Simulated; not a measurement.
# Sn4Ga2Nb9, PBE: a self-consistent calculation at fixed positions

Program: an electronic-structure code (development build), plane waves with its own PAW datasets. The cell is a crystal's, with a point defect. It was generated, and needn't be a real material.

## Input

Lengths are in Å, energies in eV and positions fractional. Keys for the starting density, mixing and convergence are left out.

```yaml
crystal:
  lattice:
    - [0.106462, 0.075319, 5.084329]
    - [5.049283, -5.179198, 2.574005]
    - [4.945388, 5.181764, -2.35631]
  atoms:
    - { symbol: Sn, position: [0.651305, 0.494749, 0.836512] }
    - { symbol: Sn, position: [0.17301, 0.161914, 0.495917] }
    - { symbol: Sn, position: [0.316467, 0.498018, 0.163336] }
    - { symbol: Sn, position: [0.821859, 0.82424, 0.495328] }
    - { symbol: Ga, position: [0.241689, 0.994433, 0.996218] }
    - { symbol: Ga, position: [0.748742, 0.005594, 0.002187] }
    - { symbol: Nb, position: [0.731286, 0.499528, 0.482277] }
    - { symbol: Nb, position: [0.237159, 0.500694, 0.487437] }
    - { symbol: Nb, position: [0.236124, 0.860302, 0.295441] }
    - { symbol: Nb, position: [0.074996, 0.700331, 0.847218] }
    - { symbol: Nb, position: [0.780136, 0.146224, 0.696015] }
    - { symbol: Nb, position: [0.939252, 0.281653, 0.15612] }
    - { symbol: Nb, position: [0.274525, 0.301133, 0.841477] }
    - { symbol: Nb, position: [0.426949, 0.858498, 0.717811] }
    - { symbol: Nb, position: [0.596605, 0.146484, 0.302678] }
kpoints:
  mp_grid: { grid: [4, 3, 3], shift: [0.0, 0.5, 0.5] }
magnetization:
  spin_polarized: false
scf:
  occupations: { method: fermi_dirac }
  lower_state_search: "off"
hamiltonian:
  pseudopotentials: { kind: paw }
  xc: pbe
basis:
  ecutwfc: 420
```

## Result

- Free energy: -72632.0984 eV per cell, -4842.1399 eV per atom (its zero depends on the PAW datasets)
- Energy extrapolated to zero smearing: -72631.9319 eV per cell
- Valence electrons: 199
- k-points at the start of the run: 19
- Spin: not polarised

Electrons near each atom are the smooth valence density's integral over a sphere (radii in Å: Sn 1.40, Ga 1.40, Nb 1.40). The spheres may overlap, only waves up to 11 Å⁻¹ are summed, and the values aren't ionic charges.

| Atom | Electrons |
|---|---|
| Sn 1 | 12.69 |
| Sn 2 | 12.97 |
| Sn 3 | 12.81 |
| Sn 4 | 12.80 |
| Ga 5 | 12.69 |
| Ga 6 | 12.63 |
| Nb 7 | 11.75 |
| Nb 8 | 11.80 |
| Nb 9 | 11.45 |
| Nb 10 | 11.50 |
| Nb 11 | 11.53 |
| Nb 12 | 11.55 |
| Nb 13 | 11.52 |
| Nb 14 | 11.51 |
| Nb 15 | 11.56 |

Long-wave Fourier components of the smooth valence density, as its integral over the cell times exp(-iG·r), in electrons:

| h k l | d, Å | Re | Im |
|---|---|---|---|
| 0 1 0 | 7.216 | 7.37 | -11.7 |
| 0 0 1 | 7.213 | -4.69 | 6.96 |
| 0 1 -1 | 5.216 | 16.6 | -2.67 |
| 0 1 1 | 4.994 | 0.20 | -6.17 |
| 1 0 0 | 4.621 | 1.36 | -10.2 |
| 1 1 0 | 4.608 | 9.16 | 4.25 |
| 1 1 -1 | 4.514 | 5.52 | 9.04 |
| 1 0 -1 | 4.451 | 7.38 | -4.11 |
| 0 2 0 | 3.608 | 16.9 | 3.46 |
| 0 0 2 | 3.607 | 9.58 | 13.0 |
| 1 0 1 | 3.500 | -10.1 | -9.35 |
| 1 1 1 | 3.459 | 14.8 | -2.66 |
| 1 -1 0 | 3.430 | -0.29 | 3.77 |
| 1 2 0 | 3.414 | -10.4 | -1.51 |

This state isn't known to be the ground state.
